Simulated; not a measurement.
# Fe2Ge2Pr, PBE: a self-consistent calculation at fixed positions

Program: an electronic-structure code (development build), plane waves with its own PAW datasets. The cell matches entry 1541198 of the Crystallography Open Database, at 0.992 times its volume per atom.

## Input

Lengths are in Å, energies in eV and positions fractional. Keys for the starting density, mixing and convergence are left out.

```yaml
crystal:
  lattice:
    - [0.0, 4.057842, 0.0]
    - [4.057842, 0.0, 0.0]
    - [2.028921, 2.028921, -5.223138]
  atoms:
    - { symbol: Fe, position: [0.75, 0.25, 0.5] }
    - { symbol: Fe, position: [0.25, 0.75, 0.5] }
    - { symbol: Ge, position: [0.372, 0.372, 0.256] }
    - { symbol: Ge, position: [0.628, 0.628, 0.744] }
    - { symbol: Pr, position: [0.0, 0.0, 0.0] }
kpoints:
  mp_grid: { grid: [5, 5, 4], shift: [0.0, 0.0, 0.5] }
magnetization:
  spin_polarized: false
scf:
  occupations: { method: fermi_dirac, width: 0.0171 }
  lower_state_search: "off"
hamiltonian:
  pseudopotentials: { kind: paw }
  xc: pbe
basis:
  ecutwfc: 420
```

## Result

- Free energy: -24486.9460 eV per cell, -4897.3892 eV per atom (its zero depends on the PAW datasets)
- Energy extrapolated to zero smearing: -24486.9347 eV per cell
- Valence electrons: 73
- k-points at the start of the run: 30
- Spin: not polarised

Electrons near each atom are the smooth valence density's integral over a sphere (radii in Å: Fe 1.40, Ge 1.40, Pr 1.40). The spheres may overlap, only waves up to 11 Å⁻¹ are summed, and the values aren't ionic charges.

| Atom | Electrons |
|---|---|
| Fe 1 | 15.82 |
| Fe 2 | 15.82 |
| Ge 3 | 13.33 |
| Ge 4 | 13.33 |
| Pr 5 | 10.47 |

Long-wave Fourier components of the smooth valence density, as its integral over the cell times exp(-iG·r), in electrons:

| h k l | d, Å | Re | Im |
|---|---|---|---|
| 0 0 1 | 5.223 | -19.9 | 0.00 |
| 0 1 0 | 3.783 | -7.69 | 0.00 |
| 0 1 1 | 3.783 | -7.69 | 0.00 |
| 1 0 0 | 3.783 | -7.69 | 0.00 |
| 1 0 1 | 3.783 | -7.69 | 0.00 |
| 1 1 1 | 2.869 | 1.70 | 0.00 |
| 1 -1 0 | 2.869 | 1.69 | 0.00 |
| 0 1 2 | 2.643 | 17.9 | 0.00 |
| 0 1 -1 | 2.643 | 17.9 | 0.00 |
| 1 0 2 | 2.643 | 17.9 | 0.00 |
| 1 0 -1 | 2.643 | 17.9 | 0.00 |
| 0 0 2 | 2.612 | 7.47 | 0.00 |
| 1 1 0 | 2.515 | 23.8 | 0.00 |
| 1 1 2 | 2.515 | 23.8 | 0.00 |

This state isn't known to be the ground state.
